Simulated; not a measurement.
# Nb2S4, PBE: a self-consistent calculation at fixed positions

Program: an electronic-structure code (development build), plane waves with its own PAW datasets. The cell matches entry 1540868 of the Crystallography Open Database, at 1.038 times its volume per atom.

## Input

Lengths are in Å, energies in eV and positions fractional. Keys for the starting density, mixing and convergence are left out.

```yaml
crystal:
  lattice:
    - [2.86726256, 2.86563257, -22.49467406]
    - [1.67655451, -2.86563257, 0.0]
    - [0.48584646, 2.86563257, 22.49467406]
  atoms:
    - { symbol: Nb, position: [0.4642, 0.0716, 0.4642] }
    - { symbol: Nb, position: [0.9642, 0.0716, 0.9642] }
    - { symbol: S, position: [0.109205, 0.7617, 0.180295] }
    - { symbol: S, position: [0.609205, 0.7617, 0.680295] }
    - { symbol: S, position: [0.154695, 0.7105, 0.083605] }
    - { symbol: S, position: [0.654695, 0.7105, 0.583605] }
kpoints:
  mp_grid: { grid: [3, 6, 3], shift: [0.5, 0.0, 0.5] }
magnetization:
  spin_polarized: true
scf:
  occupations: { method: fermi_dirac }
hamiltonian:
  pseudopotentials: { kind: paw }
  xc: pbe
basis:
  ecutwfc: 420
```

## Result

- Free energy: -12719.1976 eV per cell, -2119.8663 eV per atom (its zero depends on the PAW datasets)
- Energy extrapolated to zero smearing: -12719.1181 eV per cell
- Valence electrons: 50
- k-points at the start of the run: 28
- Spin: collinear, with every site's spin moment under 0.01 μB

Electrons near each atom are the smooth valence density's integral over a sphere (radii in Å: Nb 1.40, S 1.32). The spheres may overlap, only waves up to 11 Å⁻¹ are summed, and the values aren't ionic charges.

| Atom | Electrons |
|---|---|
| Nb 1 | 11.41 |
| Nb 2 | 11.41 |
| S 3 | 5.39 |
| S 4 | 5.39 |
| S 5 | 5.39 |
| S 6 | 5.39 |

Long-wave Fourier components of the smooth valence density, as the integral over the cell of the density times exp(-iG·r), in electrons:

| h k l | d, Å | Re | Im |
|---|---|---|---|
| 1 0 -1 | 22.495 | 46.9 | 0.00 |
| 2 0 -2 | 11.247 | 38.7 | 0.00 |
| 3 0 -3 | 7.498 | 27.7 | 0.00 |
| 4 0 -4 | 5.624 | 16.9 | 0.00 |
| 5 0 -5 | 4.499 | 8.62 | 0.00 |
| 6 0 -6 | 3.749 | 4.03 | 0.00 |
| 7 0 -7 | 3.213 | 2.84 | 0.00 |
| 0 1 0 | 2.891 | 10.8 | 4.08 |
| 1 0 1 | 2.891 | 10.8 | -4.08 |
| 1 1 -1 | 2.884 | 10.8 | 3.78 |
| 2 0 0 | 2.884 | 10.8 | -3.78 |
| 1 -1 1 | 2.866 | -1.58 | 11.7 |
| 0 0 2 | 2.851 | 10.8 | -2.36 |
| 1 -1 -1 | 2.851 | 10.8 | -2.36 |

This state isn't known to be the ground state.
